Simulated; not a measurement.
# Mn2O4, RPBE: a self-consistent calculation at fixed positions

Program: an electronic-structure code (development build), plane waves with its own PAW datasets. The cell matches entry 1514228 of the Crystallography Open Database, at 1.028 times its volume per atom.

## Input

Lengths are in Å, energies in eV and positions fractional. Keys for the starting density, mixing and convergence are left out.

```yaml
crystal:
  lattice:
    - [4.438102, 0.0, 0.0]
    - [0.0, 4.438102, 0.0]
    - [0.0, 0.0, 2.895818]
  symmetry: { detect: false, time_reversal: true }
  atoms:
    - { symbol: Mn, position: [0.0, 0.0, 0.0], spin: 4.5 }
    - { symbol: Mn, position: [0.5, 0.5, 0.5], spin: 4.5 }
    - { symbol: O, position: [0.305, 0.305, 0.0] }
    - { symbol: O, position: [0.195, 0.805, 0.5] }
    - { symbol: O, position: [0.695, 0.695, 0.0] }
    - { symbol: O, position: [0.805, 0.195, 0.5] }
kpoints:
  mp_grid: { grid: [4, 4, 6], shift: [0.0, 0.0, 0.0] }
magnetization:
  spin_polarized: true
  magnetic_field: -4.2
scf:
  occupations: { method: fermi_dirac }
  lower_state_search: standard
hamiltonian:
  pseudopotentials: { kind: paw }
  xc: rpbe
total_charge: -1
basis:
  ecutwfc: 420
```

## Result

- Free energy: -10072.5533 eV per cell, -1678.7589 eV per atom (its zero depends on the PAW datasets)
- Energy extrapolated to zero smearing: -10072.5108 eV per cell
- Valence electrons: 55
- k-points at the start of the run: 52
- Spin: collinear
- Total spin moment of the cell: about 0.0 μB

Electrons near each atom are the smooth valence density's integral over a sphere (radii in Å: Mn 1.40, O 0.95). The spheres may overlap, only waves up to 11 Å⁻¹ are summed, and the values aren't ionic charges. The spin moments are the program's own, from other spheres that don't overlap.

| Atom | Electrons | Spin moment, μB |
|---|---|---|
| Mn 1 | 16.01 | -2.09 |
| Mn 2 | 16.02 | 2.09 |
| O 3 | 5.81 | 0.04 |
| O 4 | 5.81 | -0.04 |
| O 5 | 5.81 | 0.04 |
| O 6 | 5.81 | -0.04 |

Long-wave Fourier components of the smooth valence density, as its integral over the cell times exp(-iG·r), in electrons:

| h k l | d, Å | Re | Im |
|---|---|---|---|
| 1 1 0 | 3.138 | 23.1 | 0.00 |
| 1 -1 0 | 3.138 | 23.1 | 0.00 |
| 0 1 1 | 2.425 | 12.6 | 0.00 |
| 0 1 -1 | 2.425 | 12.6 | 0.00 |
| 1 0 1 | 2.425 | 12.6 | 0.00 |
| 1 0 -1 | 2.425 | 12.6 | 0.00 |
| 0 2 0 | 2.219 | 5.94 | 0.00 |
| 2 0 0 | 2.219 | 5.94 | 0.00 |
| 1 1 1 | 2.128 | -11.7 | 0.00 |
| 1 1 -1 | 2.128 | -11.7 | 0.00 |
| 1 -1 1 | 2.128 | 11.7 | 0.00 |
| 1 -1 -1 | 2.128 | 11.7 | 0.00 |
| 1 2 0 | 1.985 | 7.27 | 0.00 |
| 1 -2 0 | 1.985 | -7.27 | 0.00 |

This state isn't known to be the ground state.
